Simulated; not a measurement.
# Rb2I6Pt, PBE: a self-consistent calculation at fixed positions

Program: an electronic-structure code (development build), plane waves with its own PAW datasets. The cell is a slab in vacuum. It was generated, and needn't be a real material.

## Input

Lengths are in Å, energies in eV and positions fractional. Keys for the starting density, mixing and convergence are left out.

```yaml
crystal:
  lattice:
    - [10.981831, 0.0, 0.0]
    - [0.176305, -7.977943, 0.0]
    - [0.0, 0.0, 13.748481]
  atoms:
    - { symbol: Rb, position: [0.361212, 0.61568, 0.07723] }
    - { symbol: Rb, position: [0.864904, 0.618555, 0.070567] }
    - { symbol: I, position: [0.363467, 0.115485, 0.068097] }
    - { symbol: I, position: [0.886367, 0.142068, 0.070079] }
    - { symbol: I, position: [0.120703, 0.348584, 0.216186] }
    - { symbol: I, position: [0.620508, 0.380656, 0.227079] }
    - { symbol: I, position: [0.618116, 0.865379, 0.229313] }
    - { symbol: I, position: [0.125113, 0.875327, 0.211899] }
    - { symbol: Pt, position: [0.116866, 0.117408, 0.061357] }
kpoints:
  mp_grid: { grid: [2, 3, 1], shift: [0.5, 0.0, 0.0] }
magnetization:
  spin_polarized: false
scf:
  occupations: { method: fermi_dirac }
  lower_state_search: "off"
hamiltonian:
  pseudopotentials: { kind: paw }
  xc: pbe
basis:
  ecutwfc: 420
```

## Result

- Free energy: -64138.6417 eV per cell, -7126.5157 eV per atom (its zero depends on the PAW datasets)
- Energy extrapolated to zero smearing: -64138.5143 eV per cell
- Valence electrons: 138
- k-points at the start of the run: 3
- Spin: not polarised

Electrons near each atom are the smooth valence density's integral over a sphere (radii in Å: Rb 1.40, I 1.40, Pt 1.40). The spheres may overlap, only waves up to 11 Å⁻¹ are summed, and the values aren't ionic charges.

| Atom | Electrons |
|---|---|
| Rb 1 | 7.43 |
| Rb 2 | 7.42 |
| I 3 | 15.05 |
| I 4 | 15.11 |
| I 5 | 14.99 |
| I 6 | 14.97 |
| I 7 | 14.97 |
| I 8 | 15.00 |
| Pt 9 | 16.80 |

Long-wave Fourier components of the smooth valence density, as the integral over the cell of the density times exp(-iG·r), in electrons:

| h k l | d, Å | Re | Im |
|---|---|---|---|
| 0 0 1 | 13.748 | 73.1 | -93.4 |
| 1 0 0 | 10.979 | 13.9 | -13.7 |
| 1 0 1 | 8.579 | 9.99 | -18.4 |
| 1 0 -1 | 8.579 | 20.2 | -9.61 |
| 0 1 0 | 7.978 | 23.6 | -24.3 |
| 0 1 1 | 6.900 | 11.4 | -30.5 |
| 0 1 -1 | 6.900 | 30.3 | -12.2 |
| 0 0 2 | 6.874 | -16.7 | -67.9 |
| 1 1 0 | 6.523 | 1.78 | -24.9 |
| 1 -1 0 | 6.387 | 18.8 | -0.10 |
| 1 1 1 | 5.893 | -10.3 | -20.2 |
| 1 1 -1 | 5.893 | 13.7 | -17.8 |
| 1 0 2 | 5.826 | -0.90 | -21.8 |
| 1 0 -2 | 5.826 | 23.3 | 3.31 |

This state isn't known to be the ground state.
